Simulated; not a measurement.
# Ti2O4, a composed functional: a self-consistent calculation at fixed positions

Program: an electronic-structure code (development build), plane waves with its own PAW datasets. The cell matches entry 1530151 of the Crystallography Open Database, at 1.000 times its volume per atom.

## Input

Lengths are in Å, energies in eV and positions fractional. Keys for the starting density, mixing and convergence are left out.

```yaml
crystal:
  lattice:
    - [-1.89, 1.89, 4.755]
    - [1.89, -1.89, 4.755]
    - [1.89, 1.89, -4.755]
  atoms:
    - { symbol: Ti, position: [0.0, 0.0, 0.0], spin: 1.0 }
    - { symbol: Ti, position: [0.75, 0.25, 0.5], spin: 1.0 }
    - { symbol: O, position: [0.1775, 0.1775, 0.0] }
    - { symbol: O, position: [0.9275, 0.4275, 0.5] }
    - { symbol: O, position: [0.5725, 0.0725, 0.5] }
    - { symbol: O, position: [0.8225, 0.8225, 0.0] }
kpoints:
  mp_grid: { grid: [3, 3, 4], shift: [0, 0, 0] }
magnetization:
  spin_polarized: true
scf:
  occupations: { method: fermi_dirac }
hamiltonian:
  pseudopotentials: { kind: paw }
  xc:
    exchange: pbe
    correlation: pbe
    exx: { coeff: 0.243, omega: 0.195 }
basis:
  ecutwfc: 420
```

## Result

The hybrid ran on the mesh above. Its free energy and density were then corrected to a 5×5×7 mesh, by adding the change that a PBE run showed between the two meshes.

- Free energy: -7271.6483 eV per cell, -1211.9414 eV per atom (its zero depends on the PAW datasets)
- Valence electrons: 48
- k-points at the start of the run: 14
- Spin: collinear, with every site's spin moment under 0.01 μB

Electrons near each atom are the smooth valence density's integral over a sphere (radii in Å: Ti 1.40, O 0.95). The spheres may overlap, only waves up to 11 Å⁻¹ are summed, and the values aren't ionic charges.

| Atom | Electrons |
|---|---|
| Ti 1 | 12.98 |
| Ti 2 | 12.98 |
| O 3 | 5.96 |
| O 4 | 5.96 |
| O 5 | 5.96 |
| O 6 | 5.96 |

Long-wave Fourier components of the smooth valence density, as its integral over the cell times exp(-iG·r), in electrons:

| h k l | d, Å | Re | Im |
|---|---|---|---|
| 1 0 -1 | 3.513 | 12.3 | -12.3 |
| 0 1 0 | 3.513 | 12.3 | -12.3 |
| 0 1 -1 | 3.513 | 12.3 | 12.3 |
| 1 0 0 | 3.513 | 12.3 | 12.3 |
| 2 1 -2 | 2.429 | -1.71 | -1.71 |
| 1 2 -2 | 2.429 | -1.71 | 1.71 |
| 1 2 -1 | 2.429 | -1.71 | -1.71 |
| 2 1 -1 | 2.429 | -1.71 | 1.71 |
| 2 2 -2 | 2.377 | 7.65 | 0.00 |
| 2 0 -1 | 2.330 | 2.34 | 0.00 |
| 0 2 -1 | 2.330 | 2.34 | 0.00 |
| 1 1 0 | 2.330 | 2.34 | 0.00 |
| 1 1 -2 | 2.330 | 2.34 | 0.00 |
| 1 -1 1 | 1.890 | 20.5 | 0.00 |

This state isn't known to be the ground state.
